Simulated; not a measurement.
# Ca6Ge2Pb7, r2SCAN: a self-consistent calculation at fixed positions

Program: an electronic-structure code (development build), plane waves with its own PAW datasets. The cell is a slab in vacuum. It was generated, and needn't be a real material.

## Input

Lengths are in Å, energies in eV and positions fractional. Keys for the starting density, mixing and convergence are left out.

```yaml
crystal:
  lattice:
    - [4.739503, 0.0, 0.0]
    - [-2.382691, 7.38073, 0.0]
    - [0.0, 0.0, 28.6579691]
  atoms:
    - { symbol: Ca, position: [0.617451, 0.329955, 0.57315249] }
    - { symbol: Ca, position: [0.363691, 0.790053, 0.57803081] }
    - { symbol: Ca, position: [0.444407, 0.986772, 0.43539875] }
    - { symbol: Ca, position: [0.488852, 0.173871, 0.69645192] }
    - { symbol: Ca, position: [0.192284, 0.443518, 0.43718255] }
    - { symbol: Ca, position: [0.818801, 0.718219, 0.70339838] }
    - { symbol: Ge, position: [0.846264, 0.657832, 0.38477263] }
    - { symbol: Ge, position: [0.19867, 0.329564, 0.29660162] }
    - { symbol: Pb, position: [0.747018, 0.700025, 0.49054755] }
    - { symbol: Pb, position: [0.185472, 0.418104, 0.64282688] }
    - { symbol: Pb, position: [0.000807, 0.062269, 0.50744426] }
    - { symbol: Pb, position: [0.052589, 0.073642, 0.62495322] }
    - { symbol: Pb, position: [0.658176, 0.342649, 0.3473776] }
    - { symbol: Pb, position: [0.304212, 0.737443, 0.32479006] }
    - { symbol: Pb, position: [0.05487, 0.032565, 0.33381357] }
kpoints:
  mp_grid: { grid: [4, 3, 1], shift: [0.0, 0.5, 0.0] }
magnetization:
  spin_polarized: false
scf:
  occupations: { method: cold, width: 0.0299 }
  lower_state_search: "off"
hamiltonian:
  pseudopotentials: { kind: paw }
  xc: r2scan
efield:
  axis: 3
  dipole_correction: true
  amplitude: 0.055
basis:
  ecutwfc: 500
```

## Result

- Free energy: -102981.9575 eV per cell, -6865.4638 eV per atom (its zero depends on the PAW datasets)
- Energy extrapolated to zero smearing: -102981.9573 eV per cell
- Valence electrons: 186
- k-points at the start of the run: 7
- Spin: not polarised

Electrons near each atom are the smooth valence density's integral over a sphere (radii in Å: Ca 1.40, Ge 1.40, Pb 1.40). The spheres may overlap, only waves up to 11 Å⁻¹ are summed, and the values aren't ionic charges.

| Atom | Electrons |
|---|---|
| Ca 1 | 8.37 |
| Ca 2 | 8.31 |
| Ca 3 | 8.34 |
| Ca 4 | 8.39 |
| Ca 5 | 8.34 |
| Ca 6 | 8.23 |
| Ge 7 | 12.94 |
| Ge 8 | 12.93 |
| Pb 9 | 12.18 |
| Pb 10 | 12.29 |
| Pb 11 | 12.18 |
| Pb 12 | 12.29 |
| Pb 13 | 12.22 |
| Pb 14 | 12.05 |
| Pb 15 | 12.19 |

Long-wave Fourier components of the smooth valence density, as its integral over the cell times exp(-iG·r), in electrons:

| h k l | d, Å | Re | Im |
|---|---|---|---|
| 0 0 1 | 28.658 | -124 | -17.7 |
| 0 0 2 | 14.329 | 4.02 | 17.0 |
| 0 0 3 | 9.553 | 57.1 | 0.90 |
| 0 1 0 | 7.381 | -0.20 | -6.40 |
| 0 0 4 | 7.165 | -27.4 | -15.5 |
| 0 1 1 | 7.147 | 1.14 | 6.93 |
| 0 1 -1 | 7.147 | -6.70 | -8.80 |
| 0 1 2 | 6.561 | -4.98 | 5.28 |
| 0 1 -2 | 6.561 | 21.5 | 22.4 |
| 0 1 3 | 5.840 | 7.89 | -11.9 |
| 0 1 -3 | 5.840 | -29.1 | -21.8 |
| 0 0 5 | 5.732 | -25.3 | 10.0 |
| 0 1 4 | 5.141 | 0.92 | 3.76 |
| 0 1 -4 | 5.141 | 17.7 | 10.8 |

This state isn't known to be the ground state.
